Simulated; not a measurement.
# In4Sb6, r2SCAN: a self-consistent calculation at fixed positions

Program: an electronic-structure code (development build), plane waves with its own PAW datasets. The cell is a known structure type with other elements put in, at an estimated volume. It was generated, and needn't be a real material.

## Input

Lengths are in Å, energies in eV and positions fractional. Keys for the starting density, mixing and convergence are left out.

```yaml
crystal:
  lattice:
    - [6.936153, 0.0, 0.0]
    - [-3.468077, 6.006893, 0.0]
    - [-3.468077, 2.002298, 6.19155]
  atoms:
    - { symbol: In, position: [0.355, 0.645, 0.065] }
    - { symbol: In, position: [0.145, 0.855, 0.435] }
    - { symbol: In, position: [0.645, 0.355, 0.935] }
    - { symbol: In, position: [0.855, 0.145, 0.565] }
    - { symbol: Sb, position: [0.56, 0.75, 0.75] }
    - { symbol: Sb, position: [0.25, 0.06, 0.75] }
    - { symbol: Sb, position: [0.94, 0.44, 0.75] }
    - { symbol: Sb, position: [0.44, 0.25, 0.25] }
    - { symbol: Sb, position: [0.75, 0.94, 0.25] }
    - { symbol: Sb, position: [0.06, 0.56, 0.25] }
kpoints:
  mp_grid: { grid: [3, 3, 3], shift: [0.0, 0.0, 0.5] }
magnetization:
  spin_polarized: false
scf:
  occupations: { method: fermi_dirac }
  lower_state_search: "off"
hamiltonian:
  pseudopotentials: { kind: paw }
  xc: r2scan
basis:
  ecutwfc: 500
```

## Result

- Free energy: -61437.4376 eV per cell, -6143.7438 eV per atom (its zero depends on the PAW datasets)
- Energy extrapolated to zero smearing: -61437.3480 eV per cell
- Valence electrons: 142
- k-points at the start of the run: 6
- Spin: not polarised

Electrons near each atom are the smooth valence density's integral over a sphere (radii in Å: In 1.40, Sb 1.40). The spheres may overlap, only waves up to 11 Å⁻¹ are summed, and the values aren't ionic charges.

| Atom | Electrons |
|---|---|
| In 1 | 11.76 |
| In 2 | 11.76 |
| In 3 | 11.76 |
| In 4 | 11.76 |
| Sb 5 | 13.22 |
| Sb 6 | 13.22 |
| Sb 7 | 13.22 |
| Sb 8 | 13.22 |
| Sb 9 | 13.22 |
| Sb 10 | 13.22 |

Long-wave Fourier components of the smooth valence density, as its integral over the cell times exp(-iG·r), in electrons:

| h k l | d, Å | Re | Im |
|---|---|---|---|
| 0 1 1 | 5.044 | -16.7 | 0.00 |
| 1 0 -1 | 5.044 | -16.7 | 0.00 |
| 1 -1 0 | 5.044 | -16.7 | 0.00 |
| 0 1 -1 | 3.674 | -25.5 | 0.00 |
| 1 0 1 | 3.674 | -25.5 | 0.00 |
| 1 -1 -2 | 3.674 | -25.5 | 0.00 |
| 1 1 0 | 3.468 | 4.91 | 0.00 |
| 1 -2 -1 | 3.468 | 4.91 | 0.00 |
| 2 -1 -1 | 3.468 | 4.91 | 0.00 |
| 0 0 2 | 3.096 | -33.3 | 0.00 |
| 1 1 1 | 3.026 | 45.5 | 0.00 |
| 1 1 -1 | 3.026 | -45.5 | 0.00 |
| 1 -2 0 | 3.026 | 45.5 | 0.00 |
| 1 -2 -2 | 3.026 | -45.5 | 0.00 |

This state isn't known to be the ground state.
